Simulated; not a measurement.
# K4ZnAs2, r2SCAN: a self-consistent calculation at fixed positions

Program: an electronic-structure code (development build), plane waves with its own PAW datasets. The cell matches entry 8102969 of the Crystallography Open Database, at 1.014 times its volume per atom.

## Input

Lengths are in Å, energies in eV and positions fractional. Keys for the starting density, mixing and convergence are left out.

```yaml
crystal:
  lattice:
    - [5.780461, 0.0, 0.0]
    - [2.889828, 5.006722, 0.0]
    - [2.8901, 1.668907, 8.998233]
  atoms:
    - { symbol: K, position: [0.7912, 0.7912, 0.6264] }
    - { symbol: K, position: [0.2088, 0.2088, 0.3736] }
    - { symbol: K, position: [0.61521, 0.61521, 0.15437] }
    - { symbol: K, position: [0.38479, 0.38479, 0.84563] }
    - { symbol: Zn, position: [0.0, 0.0, 0.0] }
    - { symbol: As, position: [0.91465, 0.91465, 0.25605] }
    - { symbol: As, position: [0.08535, 0.08535, 0.74395] }
kpoints:
  mp_grid: { grid: [4, 4, 2], shift: [0.5, 0.5, 0.5] }
magnetization:
  spin_polarized: false
scf:
  occupations: { method: fermi_dirac }
  lower_state_search: "off"
hamiltonian:
  pseudopotentials: { kind: paw }
  xc: r2scan
basis:
  ecutwfc: 500
```

## Result

- Free energy: -19228.8654 eV per cell, -2746.9808 eV per atom (its zero depends on the PAW datasets)
- Energy extrapolated to zero smearing: -19228.8653 eV per cell
- Valence electrons: 78
- k-points at the start of the run: 16
- Spin: not polarised

Electrons near each atom are the smooth valence density's integral over a sphere (radii in Å: K 1.40, Zn 1.40, As 1.40). The spheres may overlap, only waves up to 11 Å⁻¹ are summed, and the values aren't ionic charges.

| Atom | Electrons |
|---|---|
| K 1 | 7.84 |
| K 2 | 7.84 |
| K 3 | 7.83 |
| K 4 | 7.83 |
| Zn 5 | 11.37 |
| As 6 | 14.05 |
| As 7 | 14.05 |

Long-wave Fourier components of the smooth valence density, as its integral over the cell times exp(-iG·r), in electrons:

| h k l | d, Å | Re | Im |
|---|---|---|---|
| 0 0 1 | 8.998 | 8.11 | 0.00 |
| 0 1 0 | 4.923 | 25.9 | 0.00 |
| 1 0 0 | 4.922 | 25.9 | 0.00 |
| 1 1 1 | 4.922 | 25.9 | 0.00 |
| 0 1 1 | 4.694 | 12.3 | 0.00 |
| 1 0 1 | 4.694 | 12.3 | 0.00 |
| 1 1 0 | 4.694 | 12.3 | 0.00 |
| 0 0 2 | 4.499 | -20.4 | 0.00 |
| 0 1 -1 | 4.021 | -9.14 | 0.00 |
| 1 0 -1 | 4.021 | -9.14 | 0.00 |
| 1 1 2 | 4.021 | -9.14 | 0.00 |
| 0 1 2 | 3.671 | 10.6 | 0.00 |
| 1 0 2 | 3.671 | 10.6 | 0.00 |
| 1 1 -1 | 3.671 | 10.6 | 0.00 |

This state isn't known to be the ground state.
